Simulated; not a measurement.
# Ta2O8Ho2, PBE: a self-consistent calculation at fixed positions

Program: an electronic-structure code (development build), plane waves with its own PAW datasets. The cell is disordered. It was generated, and needn't be a real material.

## Input

Lengths are in Å, energies in eV and positions fractional. Keys for the starting density, mixing and convergence are left out.

```yaml
crystal:
  lattice:
    - [5.276435, 1.037756, -0.195085]
    - [-0.895514, 5.373506, 0.645137]
    - [0.377321, 0.183241, 5.759024]
  atoms:
    - { symbol: Ta, position: [0.943243, 0.746768, 0.605912] }
    - { symbol: Ta, position: [0.45188, 0.980995, 0.670575] }
    - { symbol: O, position: [0.126622, 0.412513, 0.426793] }
    - { symbol: O, position: [0.150843, 0.255826, 0.096032] }
    - { symbol: O, position: [0.748306, 0.612431, 0.983124] }
    - { symbol: O, position: [0.854866, 0.794502, 0.199316] }
    - { symbol: O, position: [0.018402, 0.543017, 0.108434] }
    - { symbol: O, position: [0.869628, 0.309547, 0.292781] }
    - { symbol: O, position: [0.777916, 0.102993, 0.109059] }
    - { symbol: O, position: [0.140831, 0.101095, 0.392001] }
    - { symbol: Ho, position: [0.384115, 0.765757, 0.212054] }
    - { symbol: Ho, position: [0.421587, 0.455988, 0.76323] }
kpoints:
  mp_grid: { grid: [4, 4, 3], shift: [0.5, 0.5, 0.5] }
magnetization:
  spin_polarized: false
scf:
  occupations: { method: fermi_dirac }
  lower_state_search: "off"
hamiltonian:
  pseudopotentials: { kind: paw }
  xc: pbe
basis:
  ecutwfc: 420
```

## Result

- Free energy: -47009.5001 eV per cell, -3917.4583 eV per atom (its zero depends on the PAW datasets)
- Energy extrapolated to zero smearing: -47008.8224 eV per cell
- Valence electrons: 116
- k-points at the start of the run: 24
- Spin: not polarised

Electrons near each atom are the smooth valence density's integral over a sphere (radii in Å: Ta 1.40, O 0.95, Ho 1.40). The spheres may overlap, only waves up to 11 Å⁻¹ are summed, and the values aren't ionic charges.

| Atom | Electrons |
|---|---|
| Ta 1 | 10.84 |
| Ta 2 | 11.10 |
| O 3 | 5.52 |
| O 4 | 5.45 |
| O 5 | 5.53 |
| O 6 | 5.49 |
| O 7 | 5.49 |
| O 8 | 5.39 |
| O 9 | 5.34 |
| O 10 | 5.49 |
| Ho 11 | 18.94 |
| Ho 12 | 19.14 |

Long-wave Fourier components of the smooth valence density, as its integral over the cell times exp(-iG·r), in electrons:

| h k l | d, Å | Re | Im |
|---|---|---|---|
| 0 0 1 | 5.716 | 2.11 | -9.65 |
| 0 1 0 | 5.432 | -11.3 | 14.7 |
| 1 0 0 | 5.377 | -5.66 | -13.9 |
| 0 1 1 | 4.239 | -1.51 | -8.57 |
| 1 0 1 | 3.978 | -4.14 | -12.4 |
| 1 1 0 | 3.860 | -3.44 | -3.10 |
| 1 0 -1 | 3.857 | -5.79 | 26.6 |
| 1 -1 0 | 3.784 | 2.16 | 11.3 |
| 0 1 -1 | 3.693 | -13.6 | 10.7 |
| 1 1 1 | 3.393 | -19.8 | -3.44 |
| 1 -1 -1 | 3.268 | -15.6 | -13.8 |
| 1 -1 1 | 3.053 | 17.0 | 24.2 |
| 1 1 -1 | 3.035 | 25.7 | -2.43 |
| 0 0 2 | 2.858 | -22.4 | -19.0 |

This state isn't known to be the ground state.
